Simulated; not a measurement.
# As2Cr2O7, r2SCAN: a self-consistent calculation at fixed positions

Program: an electronic-structure code (development build), plane waves with its own PAW datasets. The cell is a known structure type with other elements put in, at an estimated volume. It was generated, and needn't be a real material.

## Input

Lengths are in Å, energies in eV and positions fractional. Keys for the starting density, mixing and convergence are left out.

```yaml
crystal:
  lattice:
    - [3.39868791, 4.41178522, 0.0]
    - [3.39868791, -4.41178522, 0.0]
    - [1.06537676, 0.0, -4.71861089]
  atoms:
    - { symbol: As, position: [0.77188, 0.77188, 0.4066] }
    - { symbol: As, position: [0.22812, 0.22812, 0.5934] }
    - { symbol: Cr, position: [0.69269, 0.30731, 0.0] }
    - { symbol: Cr, position: [0.30731, 0.69269, 0.0] }
    - { symbol: O, position: [0.6069, 0.6069, 0.7208] }
    - { symbol: O, position: [0.3931, 0.3931, 0.2792] }
    - { symbol: O, position: [0.0, 0.0, 0.5] }
    - { symbol: O, position: [0.6086, 0.926, 0.2164] }
    - { symbol: O, position: [0.074, 0.3914, 0.7836] }
    - { symbol: O, position: [0.3914, 0.074, 0.7836] }
    - { symbol: O, position: [0.926, 0.6086, 0.2164] }
kpoints:
  mp_grid: { grid: [4, 4, 4], shift: [0.0, 0.0, 0.0] }
magnetization:
  spin_polarized: false
scf:
  occupations: { method: fermi_dirac, width: 0.1156 }
  lower_state_search: "off"
hamiltonian:
  pseudopotentials: { kind: paw }
  xc: r2scan
basis:
  ecutwfc: 500
```

## Result

- Free energy: -20467.1025 eV per cell, -1860.6457 eV per atom (its zero depends on the PAW datasets)
- Energy extrapolated to zero smearing: -20466.7470 eV per cell
- Valence electrons: 100
- k-points at the start of the run: 24
- Spin: not polarised

Electrons near each atom are the smooth valence density's integral over a sphere (radii in Å: As 1.40, Cr 1.40, O 0.95). The spheres may overlap, only waves up to 11 Å⁻¹ are summed, and the values aren't ionic charges.

| Atom | Electrons |
|---|---|
| As 1 | 16.77 |
| As 2 | 16.77 |
| Cr 3 | 12.98 |
| Cr 4 | 12.98 |
| O 5 | 5.82 |
| O 6 | 5.82 |
| O 7 | 5.97 |
| O 8 | 5.80 |
| O 9 | 5.80 |
| O 10 | 5.80 |
| O 11 | 5.80 |

Long-wave Fourier components of the smooth valence density, as its integral over the cell times exp(-iG·r), in electrons:

| h k l | d, Å | Re | Im |
|---|---|---|---|
| 0 1 0 | 5.301 | -6.80 | 0.00 |
| 1 0 0 | 5.301 | -6.80 | 0.00 |
| 1 -1 0 | 4.412 | 13.9 | 0.00 |
| 0 1 1 | 3.880 | 3.34 | 0.00 |
| 1 0 1 | 3.880 | 3.34 | 0.00 |
| 1 1 0 | 3.315 | -11.9 | 0.00 |
| 0 1 -1 | 3.252 | -27.7 | 0.00 |
| 1 0 -1 | 3.252 | -27.7 | 0.00 |
| 1 -1 1 | 3.223 | -39.4 | 0.00 |
| 1 -1 -1 | 3.223 | -39.4 | 0.00 |
| 1 1 1 | 3.047 | 41.4 | 0.00 |
| 1 -2 0 | 2.688 | 13.7 | 0.00 |
| 2 -1 0 | 2.688 | 13.7 | 0.00 |
| 0 2 0 | 2.650 | -17.8 | 0.00 |

This state isn't known to be the ground state.
